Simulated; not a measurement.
# FeCr, LDA: a self-consistent calculation at fixed positions

Program: an electronic-structure code (development build), plane waves with its own PAW datasets. The cell is a known structure type with other elements put in, at an estimated volume, with no exact symmetry. It was generated, and needn't be a real material.

## Input

Lengths are in Å, energies in eV and positions fractional. Keys for the starting density, mixing and convergence are left out.

```yaml
crystal:
  lattice:
    - [2.59066404, -0.06538244, 0.03513328]
    - [-1.30609855, 2.26365538, 0.00730328]
    - [0.12508811, 0.08041363, 4.19674333]
  atoms:
    - { symbol: Fe, position: [0.317000488, 0.672382299, 0.24464963], spin: 3.1, spin_axis: [0.94648, -0.02115, 0.32206] }
    - { symbol: Cr, position: [0.651920267, 0.318125914, 0.740107324], spin: 2.32, spin_axis: [-0.078, 0.49136, -0.86746] }
kpoints:
  mp_grid: { grid: [8, 8, 4], shift: [0.5, 0.5, 0.5] }
magnetization:
  noncollinear: true
  spin_orbit: false
scf:
  occupations: { method: gaussian, width: 0.225 }
hamiltonian:
  pseudopotentials: { kind: paw }
  xc: lda
basis:
  ecutwfc: 420
```

## Result

The moments were held by a constraint that the input above leaves out: spin_locking {"lock_directions": true}.

- Free energy: -7742.4281 eV per cell, -3871.2141 eV per atom (its zero depends on the PAW datasets)
- Energy extrapolated to zero smearing: -7742.3872 eV per cell
- Valence electrons: 30
- k-points at the start of the run: 128
- Spin: spinor wavefunctions, with every site's spin moment under 0.01 μB

Electrons near each atom are the smooth valence density's integral over a sphere (radii in Å: Fe 1.40, Cr 1.40). The spheres may overlap, only waves up to 11 Å⁻¹ are summed, and the values aren't ionic charges.

| Atom | Electrons |
|---|---|
| Fe 1 | 15.98 |
| Cr 2 | 13.73 |

Long-wave Fourier components of the smooth valence density, as its integral over the cell times exp(-iG·r), in electrons:

| h k l | d, Å | Re | Im |
|---|---|---|---|
| 0 0 1 | 4.193 | -0.25 | -2.11 |
| 1 -1 0 | 2.269 | -9.52 | 0.96 |
| 0 1 0 | 2.229 | -7.35 | 1.51 |
| 1 0 0 | 2.208 | -7.92 | -2.45 |
| 0 0 2 | 2.097 | -15.5 | -1.44 |
| 1 -1 1 | 2.015 | 12.3 | 2.43 |
| 1 0 1 | 1.998 | -12.8 | -0.95 |
| 0 1 1 | 1.994 | 13.3 | 1.81 |
| 1 -1 -1 | 1.977 | -12.0 | -1.26 |
| 0 1 -1 | 1.943 | -12.8 | -0.57 |
| 1 0 -1 | 1.913 | 12.4 | -0.23 |
| 1 0 2 | 1.562 | 5.38 | 2.34 |
| 1 -1 2 | 1.557 | 5.99 | -0.27 |
| 0 1 2 | 1.552 | 4.67 | -0.76 |
